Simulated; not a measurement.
# I2Na2O4H8, a composed functional: a self-consistent calculation at fixed positions

Program: an electronic-structure code (development build), plane waves with its own PAW datasets. The cell is a known structure type with other elements put in, at an estimated volume, with no exact symmetry. It was generated, and needn't be a real material.

## Input

Lengths are in Å, energies in eV and positions fractional. Keys for the starting density, mixing and convergence are left out.

```yaml
crystal:
  lattice:
    - [5.89824156, 0.00369698, -0.0093408]
    - [-2.93221492, 6.35277943, 0.00447672]
    - [-1.0400245, -3.04701599, 6.24210485]
  atoms:
    - { symbol: I, position: [0.137772, 0.877636, 0.22266] }
    - { symbol: I, position: [0.859879, 0.121059, 0.774036] }
    - { symbol: Na, position: [0.823328, 0.635465, 0.478785] }
    - { symbol: Na, position: [0.17485, 0.356068, 0.516426] }
    - { symbol: O, position: [0.380281, 0.514141, 0.281401] }
    - { symbol: O, position: [0.616888, 0.484596, 0.71021] }
    - { symbol: O, position: [0.225049, 0.721636, 0.715042] }
    - { symbol: O, position: [0.791026, 0.285573, 0.296912] }
    - { symbol: H, position: [0.38748, 0.843509, 0.735466] }
    - { symbol: H, position: [0.618199, 0.15735, 0.272045] }
    - { symbol: H, position: [0.226108, 0.753964, 0.857975] }
    - { symbol: H, position: [0.791509, 0.259322, 0.146378] }
    - { symbol: H, position: [0.27093, 0.376095, 0.150082] }
    - { symbol: H, position: [0.721274, 0.619355, 0.84971] }
    - { symbol: H, position: [0.346379, 0.628092, 0.275962] }
    - { symbol: H, position: [0.65968, 0.366245, 0.716549] }
kpoints:
  mp_grid: { grid: [4, 3, 3], shift: [0.0, 0.0, 0.0] }
magnetization:
  spin_polarized: false
scf:
  occupations: { method: gaussian, width: 0.0222 }
  lower_state_search: "off"
hamiltonian:
  pseudopotentials: { kind: paw }
  xc:
    exchange: { pbe: { weight: 1.0, kappa: 0.836, mu: 0.1563 } }
    correlation: lda
basis:
  ecutwfc: 420
```

## Result

- Free energy: -20429.3932 eV per cell, -1276.8371 eV per atom (its zero depends on the PAW datasets)
- Energy extrapolated to zero smearing: -20429.3932 eV per cell
- Valence electrons: 84
- k-points at the start of the run: 19
- Spin: not polarised

Electrons near each atom are the smooth valence density's integral over a sphere (radii in Å: I 1.40, Na 1.40, O 0.95, H 0.66). The spheres may overlap, only waves up to 11 Å⁻¹ are summed, and the values aren't ionic charges.

| Atom | Electrons |
|---|---|
| I 1 | 15.19 |
| I 2 | 15.19 |
| Na 3 | 8.36 |
| Na 4 | 8.36 |
| O 5 | 6.08 |
| O 6 | 6.01 |
| O 7 | 6.08 |
| O 8 | 5.98 |
| H 9 | 1.17 |
| H 10 | 1.03 |
| H 11 | 1.10 |
| H 12 | 0.94 |
| H 13 | 1.09 |
| H 14 | 1.03 |
| H 15 | 1.22 |
| H 16 | 1.04 |

Long-wave Fourier components of the smooth valence density, as its integral over the cell times exp(-iG·r), in electrons:

| h k l | d, Å | Re | Im |
|---|---|---|---|
| 0 0 1 | 6.240 | -15.4 | -0.15 |
| 0 1 0 | 5.710 | -4.05 | -0.21 |
| 0 1 -1 | 5.614 | 6.59 | 0.34 |
| 1 -1 0 | 5.336 | -1.28 | 0.28 |
| 1 0 0 | 5.044 | 17.3 | -0.02 |
| 1 0 -1 | 4.789 | 13.7 | 0.00 |
| 1 -1 1 | 4.168 | -22.4 | -0.29 |
| 1 -1 -1 | 3.951 | 11.8 | 0.29 |
| 0 1 1 | 3.514 | 20.8 | 1.42 |
| 0 1 -2 | 3.447 | -18.4 | -0.32 |
| 1 1 -1 | 3.441 | 12.3 | 0.20 |
| 1 0 1 | 3.403 | -15.5 | -1.42 |
| 1 -2 1 | 3.332 | -22.7 | -0.32 |
| 1 -2 0 | 3.292 | -34.1 | 0.59 |

This state isn't known to be the ground state.
